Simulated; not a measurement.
# Al, r2SCAN: a self-consistent calculation at fixed positions

Program: an electronic-structure code (development build), plane waves with its own PAW datasets. The cell is a known structure type with other elements put in, then strained and with its atoms displaced. It was generated, and needn't be a real material.

## Input

Lengths are in Å, energies in eV and positions fractional. Keys for the starting density, mixing and convergence are left out.

```yaml
crystal:
  lattice:
    - [-1.897489, 1.897649, 1.897316]
    - [1.897894, -1.897829, 1.8979]
    - [1.897661, 1.898, -1.897496]
  atoms:
    - { symbol: Al, position: [0.99312, 0.015531, 5.5e-05] }
kpoints:
  mp_grid: { grid: [7, 7, 7], shift: [0.0, 0.0, 0.0] }
magnetization:
  spin_polarized: false
scf:
  occupations: { method: fermi_dirac }
  lower_state_search: "off"
hamiltonian:
  pseudopotentials: { kind: paw }
  xc: r2scan
basis:
  ecutwfc: 500
```

## Result

- Free energy: -539.5780 eV per cell, -539.5780 eV per atom (its zero depends on the PAW datasets)
- Energy extrapolated to zero smearing: -539.5657 eV per cell
- Valence electrons: 3
- k-points at the start of the run: 172
- Spin: not polarised

Electrons near each atom are the smooth valence density's integral over a sphere (radii in Å: Al 1.40). The spheres may overlap, only waves up to 11 Å⁻¹ are summed, and the values aren't ionic charges.

| Atom | Electrons |
|---|---|
| Al 1 | 1.59 |

Long-wave Fourier components of the smooth valence density, as its integral over the cell times exp(-iG·r), in electrons:

| h k l | d, Å | Re | Im |
|---|---|---|---|
| 0 1 0 | 2.684 | 0.18 | -0.02 |
| 0 0 1 | 2.684 | 0.18 | 0.00 |
| 0 1 -1 | 2.684 | 0.18 | -0.02 |
| 1 -1 0 | 2.684 | 0.18 | 0.03 |
| 1 0 0 | 2.684 | 0.18 | 0.01 |
| 1 0 -1 | 2.683 | 0.18 | 0.01 |
| 1 -1 1 | 1.898 | -0.11 | -0.02 |
| 1 -1 -1 | 1.898 | -0.11 | -0.02 |
| 1 1 -1 | 1.898 | -0.11 | 0.01 |
| 0 1 1 | 1.550 | -0.09 | 0.01 |
| 1 -2 0 | 1.550 | -0.08 | -0.02 |
| 1 -2 1 | 1.550 | -0.08 | -0.02 |
| 1 0 1 | 1.550 | -0.09 | 0.00 |
| 0 2 -1 | 1.550 | -0.08 | 0.02 |

This state isn't known to be the ground state.
